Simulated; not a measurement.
# O6W2Co2, PBE +U: a self-consistent calculation at fixed positions

Program: an electronic-structure code (development build), plane waves with its own PAW datasets. The cell is a known structure type with other elements put in, at an estimated volume. It was generated, and needn't be a real material.

## Input

Lengths are in Å, energies in eV and positions fractional. Keys for the starting density, mixing and convergence are left out.

```yaml
crystal:
  lattice:
    - [2.34271771, -4.51666354, 0.0]
    - [0.0, 2.86589257, -4.20418931]
    - [3.18261699, 4.51666354, 0.0]
  atoms:
    - { symbol: O, position: [0.49, 0.72, 0.64] }
    - { symbol: O, position: [0.28, 0.13, 0.64] }
    - { symbol: O, position: [0.87, 0.51, 0.64] }
    - { symbol: O, position: [0.51, 0.28, 0.36] }
    - { symbol: O, position: [0.72, 0.87, 0.36] }
    - { symbol: O, position: [0.13, 0.49, 0.36] }
    - { symbol: W, position: [0.151, 0.849, 0.453], spin: 1.0 }
    - { symbol: W, position: [0.849, 0.151, 0.547], spin: 1.0 }
    - { symbol: Co, position: [0.35, 0.65, 0.05], spin: 3.0 }
    - { symbol: Co, position: [0.65, 0.35, 0.95], spin: 3.0 }
kpoints:
  mp_grid: { grid: [4, 4, 4], shift: [0.0, 0.0, 0.5] }
magnetization:
  spin_polarized: true
scf:
  occupations: { method: fermi_dirac }
hamiltonian:
  pseudopotentials: { kind: paw }
  xc: pbe
  hubbard:
    projectors: all-electron-ortho-atomic
    sites:
      - { species: Co, l: d, u_eff: 2.23 }
      - { species: W, l: d, u_eff: 1.94 }
      - { species: O, l: p, u_eff: 0.0 }
    v: [{ species: [Co, O], l: [d, p], v: 0.92, r_cut: 2.523 }]
basis:
  ecutwfc: 420
```

## Result

- Free energy: -34408.6587 eV per cell, -3440.8659 eV per atom (its zero depends on the PAW datasets)
- Energy extrapolated to zero smearing: -34408.6200 eV per cell
- Valence electrons: 98
- k-points at the start of the run: 32 (the crystal's symmetry wasn't imposed)
- Spin: collinear
- Total spin moment of the cell: about 4.0 μB

Electrons near each atom are the smooth valence density's integral over a sphere (radii in Å: O 0.95, W 1.40, Co 1.39). The spheres may overlap, only waves up to 11 Å⁻¹ are summed, and the values aren't ionic charges. The spin moments are the program's own, from other spheres that don't overlap.

| Atom | Electrons | Spin moment, μB |
|---|---|---|
| O 1 | 5.88 | 0.05 |
| O 2 | 5.88 | 0.05 |
| O 3 | 5.88 | 0.05 |
| O 4 | 5.88 | 0.02 |
| O 5 | 5.88 | 0.02 |
| O 6 | 5.88 | 0.02 |
| W 7 | 13.78 | 0.17 |
| W 8 | 13.78 | -0.25 |
| Co 9 | 16.34 | 1.91 |
| Co 10 | 16.34 | 1.87 |

Long-wave Fourier components of the smooth valence density, as its integral over the cell times exp(-iG·r), in electrons:

| h k l | d, Å | Re | Im |
|---|---|---|---|
| 0 0 1 | 4.680 | -11.8 | 0.00 |
| 1 0 0 | 4.204 | -10.8 | 0.00 |
| 0 1 0 | 4.204 | -10.8 | 0.00 |
| 1 -1 -1 | 4.204 | -10.8 | 0.00 |
| 1 0 -1 | 3.732 | -13.4 | 0.00 |
| 0 1 1 | 3.732 | -13.4 | 0.00 |
| 1 -1 0 | 3.732 | -13.4 | 0.00 |
| 1 0 1 | 2.745 | -24.8 | -0.01 |
| 0 1 -1 | 2.745 | -24.8 | 0.01 |
| 1 -1 -2 | 2.745 | -24.8 | 0.01 |
| 1 1 0 | 2.544 | 24.5 | 0.00 |
| 2 -1 -1 | 2.544 | 24.5 | 0.00 |
| 1 -2 -1 | 2.544 | 24.5 | 0.00 |
| 1 -1 1 | 2.368 | 3.54 | -0.01 |

This state isn't known to be the ground state.
